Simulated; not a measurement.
# Yb4Cd2Sb4, a composed functional: a self-consistent calculation at fixed positions

Program: an electronic-structure code (development build), plane waves with its own PAW datasets. The cell is strained, with displaced atoms. It was generated, and needn't be a real material.

## Input

Lengths are in Å, energies in eV and positions fractional. Keys for the starting density, mixing and convergence are left out.

```yaml
crystal:
  lattice:
    - [4.591882, 0.004099, 0.009976]
    - [2.288211, -8.693922, 0.002685]
    - [-0.015505, -0.001898, -7.143654]
  atoms:
    - { symbol: Yb, position: [0.302285, 0.39319, 0.49678] }
    - { symbol: Yb, position: [0.705139, 0.600831, 0.987156] }
    - { symbol: Yb, position: [0.465059, 0.039871, 0.771878] }
    - { symbol: Yb, position: [0.515633, 0.958931, 0.278917] }
    - { symbol: Cd, position: [0.120461, 0.804897, 0.606586] }
    - { symbol: Cd, position: [0.908645, 0.197822, 0.09422] }
    - { symbol: Sb, position: [0.055924, 0.866414, 0.000747] }
    - { symbol: Sb, position: [0.950813, 0.128549, 0.495439] }
    - { symbol: Sb, position: [0.308328, 0.344965, 0.997273] }
    - { symbol: Sb, position: [0.674647, 0.637771, 0.491257] }
kpoints:
  mp_grid: { grid: [4, 2, 3], shift: [0.0, 0.5, 0.0] }
magnetization:
  spin_polarized: false
scf:
  occupations: { method: fermi_dirac }
  lower_state_search: standard
hamiltonian:
  pseudopotentials: { kind: paw }
  xc: { exchange: r2scan, correlation: pbe }
basis:
  ecutwfc: 500
```

## Result

- Free energy: -97753.9416 eV per cell, -9775.3942 eV per atom (its zero depends on the PAW datasets)
- Energy extrapolated to zero smearing: -97753.8233 eV per cell
- Valence electrons: 196
- k-points at the start of the run: 12
- Spin: not polarised

Electrons near each atom are the smooth valence density's integral over a sphere (radii in Å: Yb 1.40, Cd 1.40, Sb 1.40). The spheres may overlap, only waves up to 11 Å⁻¹ are summed, and the values aren't ionic charges.

| Atom | Electrons |
|---|---|
| Yb 1 | 21.96 |
| Yb 2 | 21.94 |
| Yb 3 | 22.07 |
| Yb 4 | 22.06 |
| Cd 5 | 18.79 |
| Cd 6 | 18.83 |
| Sb 7 | 13.29 |
| Sb 8 | 13.30 |
| Sb 9 | 13.28 |
| Sb 10 | 13.24 |

Long-wave Fourier components of the smooth valence density, as its integral over the cell times exp(-iG·r), in electrons:

| h k l | d, Å | Re | Im |
|---|---|---|---|
| 0 1 0 | 8.696 | 22.5 | -1.23 |
| 0 0 1 | 7.144 | -0.17 | 1.68 |
| 0 1 1 | 5.521 | -10.2 | -4.76 |
| 0 1 -1 | 5.519 | 9.28 | -4.21 |
| 1 0 0 | 4.442 | -12.4 | -5.43 |
| 1 1 0 | 4.438 | -15.6 | -6.53 |
| 0 2 0 | 4.348 | 11.1 | 0.34 |
| 1 0 -1 | 3.779 | -11.4 | 23.7 |
| 1 1 -1 | 3.776 | 10.0 | -19.7 |
| 1 0 1 | 3.765 | 20.4 | 22.8 |
| 1 1 1 | 3.763 | -14.2 | -18.0 |
| 0 2 1 | 3.715 | 4.20 | -12.3 |
| 0 2 -1 | 3.713 | -10.3 | -12.4 |
| 1 -1 0 | 3.603 | 15.0 | -2.67 |

This state isn't known to be the ground state.
